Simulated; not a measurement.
# MoNd, PBE: a self-consistent calculation at fixed positions

Program: an electronic-structure code (development build), plane waves with its own PAW datasets. The cell is a known structure type with other elements put in, at an estimated volume. It was generated, and needn't be a real material.

## Input

Lengths are in Å, energies in eV and positions fractional. Keys for the starting density, mixing and convergence are left out.

```yaml
crystal:
  lattice:
    - [0.0, 2.792462, 2.792462]
    - [2.792462, 0.0, 2.792462]
    - [2.792462, 2.792462, 0.0]
  atoms:
    - { symbol: Mo, position: [0.5, 0.5, 0.5] }
    - { symbol: Nd, position: [0.0, 0.0, 0.0] }
kpoints:
  mp_grid: { grid: [6, 6, 6], shift: [0.0, 0.0, 0.0] }
magnetization:
  spin_polarized: false
scf:
  occupations: { method: fermi_dirac }
  lower_state_search: "off"
hamiltonian:
  pseudopotentials: { kind: paw }
  xc: pbe
basis:
  ecutwfc: 420
```

## Result

- Free energy: -12283.9432 eV per cell, -6141.9716 eV per atom (its zero depends on the PAW datasets)
- Energy extrapolated to zero smearing: -12283.7930 eV per cell
- Valence electrons: 28
- k-points at the start of the run: 16
- Spin: not polarised

Electrons near each atom are the smooth valence density's integral over a sphere (radii in Å: Mo 1.40, Nd 1.40). The spheres may overlap, only waves up to 11 Å⁻¹ are summed, and the values aren't ionic charges.

| Atom | Electrons |
|---|---|
| Mo 1 | 12.81 |
| Nd 2 | 11.96 |

Long-wave Fourier components of the smooth valence density, as its integral over the cell times exp(-iG·r), in electrons:

| h k l | d, Å | Re | Im |
|---|---|---|---|
| 1 1 1 | 3.224 | -1.18 | 0.00 |
| 0 0 1 | 3.224 | -1.18 | 0.00 |
| 0 1 0 | 3.224 | -1.18 | 0.00 |
| 1 0 0 | 3.224 | -1.18 | 0.00 |
| 0 1 1 | 2.792 | 13.0 | 0.00 |
| 1 0 1 | 2.792 | 13.0 | 0.00 |
| 1 1 0 | 2.792 | 13.0 | 0.00 |
| 1 1 2 | 1.975 | 7.24 | 0.00 |
| 1 2 1 | 1.975 | 7.24 | 0.00 |
| 1 -1 0 | 1.975 | 7.24 | 0.00 |
| 2 1 1 | 1.975 | 7.24 | 0.00 |
| 0 1 -1 | 1.975 | 7.24 | 0.00 |
| 1 0 -1 | 1.975 | 7.24 | 0.00 |
| 0 1 2 | 1.684 | -1.31 | 0.00 |

This state isn't known to be the ground state.
